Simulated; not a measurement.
# F6FeNb, PBE: a self-consistent calculation at fixed positions

Program: an electronic-structure code (development build), plane waves with its own PAW datasets. The cell is strained, with displaced atoms. It was generated, and needn't be a real material.

## Input

Lengths are in Å, energies in eV and positions fractional. Keys for the starting density, mixing and convergence are left out.

```yaml
crystal:
  lattice:
    - [5.067204, -0.02273, 0.282202]
    - [-2.553287, 4.662748, -0.309917]
    - [-2.29594, 1.393128, 4.561224]
  atoms:
    - { symbol: F, position: [0.353211, 0.285193, 0.260623] }
    - { symbol: F, position: [0.783017, 0.905622, 0.233625] }
    - { symbol: F, position: [0.182574, 0.696436, 0.278947] }
    - { symbol: F, position: [0.650479, 0.760366, 0.766908] }
    - { symbol: F, position: [0.281905, 0.147458, 0.753822] }
    - { symbol: F, position: [0.843048, 0.426874, 0.726604] }
    - { symbol: Fe, position: [0.992831, 0.005871, 0.03923] }
    - { symbol: Nb, position: [0.509068, 0.473632, 0.528298] }
kpoints:
  mp_grid: { grid: [4, 4, 4], shift: [0.0, 0.5, 0.0] }
magnetization:
  spin_polarized: false
scf:
  occupations: { method: fermi_dirac }
hamiltonian:
  pseudopotentials: { kind: paw }
  xc: pbe
basis:
  ecutwfc: 420
```

## Result

- Free energy: -13881.5025 eV per cell, -1735.1878 eV per atom (its zero depends on the PAW datasets)
- Energy extrapolated to zero smearing: -13881.3734 eV per cell
- Valence electrons: 71
- k-points at the start of the run: 32
- Spin: not polarised

Electrons near each atom are the smooth valence density's integral over a sphere (radii in Å: F 0.96, Fe 1.40, Nb 1.40). The spheres may overlap, only waves up to 11 Å⁻¹ are summed, and the values aren't ionic charges.

| Atom | Electrons |
|---|---|
| F 1 | 6.85 |
| F 2 | 6.97 |
| F 3 | 6.69 |
| F 4 | 6.73 |
| F 5 | 6.80 |
| F 6 | 6.87 |
| Fe 7 | 17.16 |
| Nb 8 | 12.94 |

Long-wave Fourier components of the smooth valence density, as its integral over the cell times exp(-iG·r), in electrons:

| h k l | d, Å | Re | Im |
|---|---|---|---|
| 0 0 1 | 4.729 | 2.94 | -1.66 |
| 0 1 0 | 4.508 | 4.73 | 0.00 |
| 1 0 0 | 4.300 | 2.98 | 0.66 |
| 1 -1 -1 | 4.091 | 1.39 | 6.30 |
| 1 -1 0 | 3.999 | 28.4 | -3.32 |
| 0 1 1 | 3.764 | 26.6 | -6.00 |
| 1 0 -1 | 3.660 | 27.0 | 7.62 |
| 0 1 -1 | 2.920 | 14.7 | 7.81 |
| 1 0 1 | 2.852 | 8.91 | -3.68 |
| 1 -2 -1 | 2.642 | 1.93 | -5.28 |
| 1 1 0 | 2.635 | 5.40 | 2.92 |
| 1 -1 -2 | 2.613 | 8.22 | 8.22 |
| 1 -1 1 | 2.542 | 11.1 | 1.46 |
| 2 -1 -1 | 2.523 | 2.92 | 3.75 |

This state isn't known to be the ground state.
